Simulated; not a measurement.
# Cr4Se10SbNa3, r2SCAN: a self-consistent calculation at fixed positions

Program: an electronic-structure code (development build), plane waves with its own PAW datasets. The cell is a stack of two films. It was generated, and needn't be a real material.

## Input

Lengths are in Å, energies in eV and positions fractional. Keys for the starting density, mixing and convergence are left out.

```yaml
crystal:
  lattice:
    - [6.245643, -0.088711, 0.061499]
    - [-2.507668, -5.999813, -0.084392]
    - [0.11139, 0.111756, 11.913354]
  atoms:
    - { symbol: Cr, position: [0.971864, 0.683528, 0.358884] }
    - { symbol: Cr, position: [0.42876, 0.581825, 0.220581] }
    - { symbol: Cr, position: [0.869013, 0.452163, 0.080248] }
    - { symbol: Se, position: [0.21565, 0.439682, 0.388924] }
    - { symbol: Se, position: [0.087548, 0.243059, 0.117017] }
    - { symbol: Se, position: [0.645567, 0.343906, 0.245446] }
    - { symbol: Se, position: [0.19025, 0.771521, 0.17741] }
    - { symbol: Se, position: [0.647917, 0.671165, 0.037505] }
    - { symbol: Se, position: [0.738874, 0.864911, 0.3244] }
    - { symbol: Cr, position: [0.214941, 0.142022, 0.26544] }
    - { symbol: Sb, position: [0.746258, 0.867976, 0.863377] }
    - { symbol: Se, position: [0.439212, 0.581881, 0.562282] }
    - { symbol: Se, position: [0.964332, 0.089865, 0.699947] }
    - { symbol: Se, position: [0.362285, 0.866852, 0.873664] }
    - { symbol: Se, position: [0.799383, 0.520478, 0.864125] }
    - { symbol: Na, position: [0.255935, 0.375459, 0.853] }
    - { symbol: Na, position: [0.492704, 0.177225, 0.624927] }
    - { symbol: Na, position: [0.009487, 0.640293, 0.625889] }
kpoints:
  mp_grid: { grid: [3, 3, 2], shift: [0.5, 0.0, 0.5] }
magnetization:
  spin_polarized: false
scf:
  occupations: { method: fermi_dirac }
  lower_state_search: "off"
hamiltonian:
  pseudopotentials: { kind: paw }
  xc: r2scan
basis:
  ecutwfc: 500
```

## Result

- Free energy: -79276.6467 eV per cell, -4404.2582 eV per atom (its zero depends on the PAW datasets)
- Energy extrapolated to zero smearing: -79276.3452 eV per cell
- Valence electrons: 258
- k-points at the start of the run: 9
- Spin: not polarised

Electrons near each atom are the smooth valence density's integral over a sphere (radii in Å: Cr 1.40, Se 1.40, Sb 1.40, Na 1.40). The spheres may overlap, only waves up to 11 Å⁻¹ are summed, and the values aren't ionic charges.

| Atom | Electrons |
|---|---|
| Cr 1 | 13.24 |
| Cr 2 | 13.63 |
| Cr 3 | 13.44 |
| Se 4 | 15.18 |
| Se 5 | 15.29 |
| Se 6 | 15.18 |
| Se 7 | 15.19 |
| Se 8 | 15.33 |
| Se 9 | 15.12 |
| Cr 10 | 13.54 |
| Sb 11 | 13.38 |
| Se 12 | 14.94 |
| Se 13 | 15.04 |
| Se 14 | 15.07 |
| Se 15 | 15.18 |
| Na 16 | 8.24 |
| Na 17 | 8.14 |
| Na 18 | 8.19 |

Long-wave Fourier components of the smooth valence density, as its integral over the cell times exp(-iG·r), in electrons:

| h k l | d, Å | Re | Im |
|---|---|---|---|
| 0 0 1 | 11.910 | 23.8 | -37.6 |
| 0 1 0 | 6.034 | -39.5 | 24.8 |
| 0 0 2 | 5.955 | -42.4 | 6.39 |
| 1 0 0 | 5.796 | 9.41 | 0.40 |
| 0 1 -1 | 5.426 | 1.24 | -16.9 |
| 0 1 1 | 5.341 | -3.37 | 29.2 |
| 1 -1 0 | 5.275 | 29.6 | 11.9 |
| 1 0 1 | 5.234 | -13.5 | 15.6 |
| 1 0 -1 | 5.191 | 17.7 | 23.3 |
| 1 -1 1 | 4.871 | -12.1 | -15.4 |
| 1 -1 -1 | 4.776 | -1.70 | -0.48 |
| 0 1 -2 | 4.280 | 1.33 | 7.75 |
| 0 1 2 | 4.198 | -49.0 | 21.8 |
| 1 0 2 | 4.175 | -22.4 | 3.81 |

This state isn't known to be the ground state.
